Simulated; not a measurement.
# SrTe, PBE: a self-consistent calculation at fixed positions

Program: an electronic-structure code (development build), plane waves with its own PAW datasets. The cell is strained, with displaced atoms. It was generated, and needn't be a real material.

## Input

Lengths are in Å, energies in eV and positions fractional. Keys for the starting density, mixing and convergence are left out.

```yaml
crystal:
  lattice:
    - [0.150981, 3.349248, 3.169933]
    - [3.230176, 0.011943, 3.308971]
    - [3.193098, 3.451209, 0.04902]
  atoms:
    - { symbol: Sr, position: [0.095902, 0.048352, 0.023573] }
    - { symbol: Te, position: [0.489297, 0.54763, 0.478228] }
kpoints:
  mp_grid: { grid: [5, 5, 5], shift: [0.5, 0.0, 0.5] }
magnetization:
  spin_polarized: false
scf:
  occupations: { method: fermi_dirac }
  lower_state_search: "off"
hamiltonian:
  pseudopotentials: { kind: paw }
  xc: pbe
basis:
  ecutwfc: 420
```

## Result

- Free energy: -10526.9383 eV per cell, -5263.4692 eV per atom (its zero depends on the PAW datasets)
- Energy extrapolated to zero smearing: -10526.9383 eV per cell
- Valence electrons: 26
- k-points at the start of the run: 63
- Spin: not polarised

Electrons near each atom are the smooth valence density's integral over a sphere (radii in Å: Sr 1.40, Te 1.40). The spheres may overlap, only waves up to 11 Å⁻¹ are summed, and the values aren't ionic charges.

| Atom | Electrons |
|---|---|
| Sr 1 | 8.13 |
| Te 2 | 14.34 |

Long-wave Fourier components of the smooth valence density, as its integral over the cell times exp(-iG·r), in electrons:

| h k l | d, Å | Re | Im |
|---|---|---|---|
| 1 1 1 | 3.831 | -8.46 | -4.09 |
| 0 1 0 | 3.809 | -5.26 | 1.59 |
| 0 0 1 | 3.741 | -5.40 | -2.40 |
| 1 0 0 | 3.592 | -6.28 | -3.92 |
| 1 0 1 | 3.392 | 14.1 | -1.47 |
| 1 1 0 | 3.210 | 12.8 | -6.22 |
| 0 1 1 | 3.131 | 14.1 | -3.69 |
| 0 1 -1 | 2.366 | 9.88 | -3.59 |
| 1 1 2 | 2.343 | 8.42 | -2.73 |
| 1 2 1 | 2.311 | 7.26 | -5.82 |
| 2 1 1 | 2.298 | 6.82 | -3.33 |
| 1 -1 0 | 2.260 | 9.37 | 1.58 |
| 1 0 -1 | 2.177 | 9.13 | -1.70 |
| 1 0 2 | 2.044 | -4.17 | -3.96 |

This state isn't known to be the ground state.
